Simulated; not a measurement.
# O6Rb2Na4B2, PBE: a self-consistent calculation at fixed positions

Program: an electronic-structure code (development build), plane waves with its own PAW datasets. The cell is strained, with displaced atoms. It was generated, and needn't be a real material.

## Input

Lengths are in Å, energies in eV and positions fractional. Keys for the starting density, mixing and convergence are left out.

```yaml
crystal:
  lattice:
    - [6.045491, 0.067251, 0.171915]
    - [0.062283, 5.978628, 0.125111]
    - [0.155545, 0.122226, 5.415945]
  atoms:
    - { symbol: O, position: [0.27849, 0.947913, 0.652717] }
    - { symbol: O, position: [0.23351, 0.538457, 0.640447] }
    - { symbol: O, position: [0.749618, 0.040175, 0.337468] }
    - { symbol: O, position: [0.760869, 0.46771, 0.332041] }
    - { symbol: Rb, position: [0.759003, 0.76965, 0.861377] }
    - { symbol: Rb, position: [0.252458, 0.272126, 0.128476] }
    - { symbol: O, position: [0.248839, 0.744444, 0.046831] }
    - { symbol: O, position: [0.746802, 0.248821, 0.971151] }
    - { symbol: Na, position: [0.498906, 0.761713, 0.340556] }
    - { symbol: Na, position: [0.008321, 0.743492, 0.35894] }
    - { symbol: Na, position: [0.991031, 0.242906, 0.615473] }
    - { symbol: Na, position: [0.535834, 0.232077, 0.658337] }
    - { symbol: B, position: [0.224329, 0.783128, 0.797093] }
    - { symbol: B, position: [0.759395, 0.260351, 0.219299] }
kpoints:
  mp_grid: { grid: [3, 3, 4], shift: [0.5, 0.0, 0.5] }
magnetization:
  spin_polarized: false
scf:
  occupations: { method: fermi_dirac, width: 0.0101 }
  lower_state_search: "off"
hamiltonian:
  pseudopotentials: { kind: paw }
  xc: pbe
basis:
  ecutwfc: 420
```

## Result

- Free energy: -16207.1849 eV per cell, -1157.6561 eV per atom (its zero depends on the PAW datasets)
- Energy extrapolated to zero smearing: -16207.1849 eV per cell
- Valence electrons: 96
- k-points at the start of the run: 18
- Spin: not polarised

Electrons near each atom are the smooth valence density's integral over a sphere (radii in Å: O 0.95, Rb 1.40, Na 1.40, B 1.15). The spheres may overlap, only waves up to 11 Å⁻¹ are summed, and the values aren't ionic charges.

| Atom | Electrons |
|---|---|
| O 1 | 5.94 |
| O 2 | 5.61 |
| O 3 | 5.79 |
| O 4 | 5.81 |
| Rb 5 | 7.49 |
| Rb 6 | 7.49 |
| O 7 | 5.84 |
| O 8 | 5.87 |
| Na 9 | 8.47 |
| Na 10 | 8.55 |
| Na 11 | 8.43 |
| Na 12 | 8.47 |
| B 13 | 5.03 |
| B 14 | 5.14 |

Long-wave Fourier components of the smooth valence density, as its integral over the cell times exp(-iG·r), in electrons:

| h k l | d, Å | Re | Im |
|---|---|---|---|
| 1 0 0 | 6.037 | 0.88 | 1.87 |
| 0 1 0 | 5.973 | 1.23 | 0.62 |
| 0 0 1 | 5.406 | -11.1 | -2.03 |
| 1 1 0 | 4.289 | 7.61 | 2.02 |
| 1 -1 0 | 4.205 | -13.8 | 1.42 |
| 1 0 1 | 4.145 | 5.81 | -1.11 |
| 0 1 1 | 4.096 | 8.96 | 2.53 |
| 0 1 -1 | 3.926 | -10.4 | -2.39 |
| 1 0 -1 | 3.919 | -9.91 | 0.63 |
| 1 1 1 | 3.482 | -0.56 | 1.88 |
| 1 -1 1 | 3.334 | 3.81 | -2.31 |
| 1 -1 -1 | 3.304 | -0.02 | 0.06 |
| 1 1 -1 | 3.250 | 3.19 | 1.42 |
| 2 0 0 | 3.019 | -12.0 | -1.38 |

This state isn't known to be the ground state.
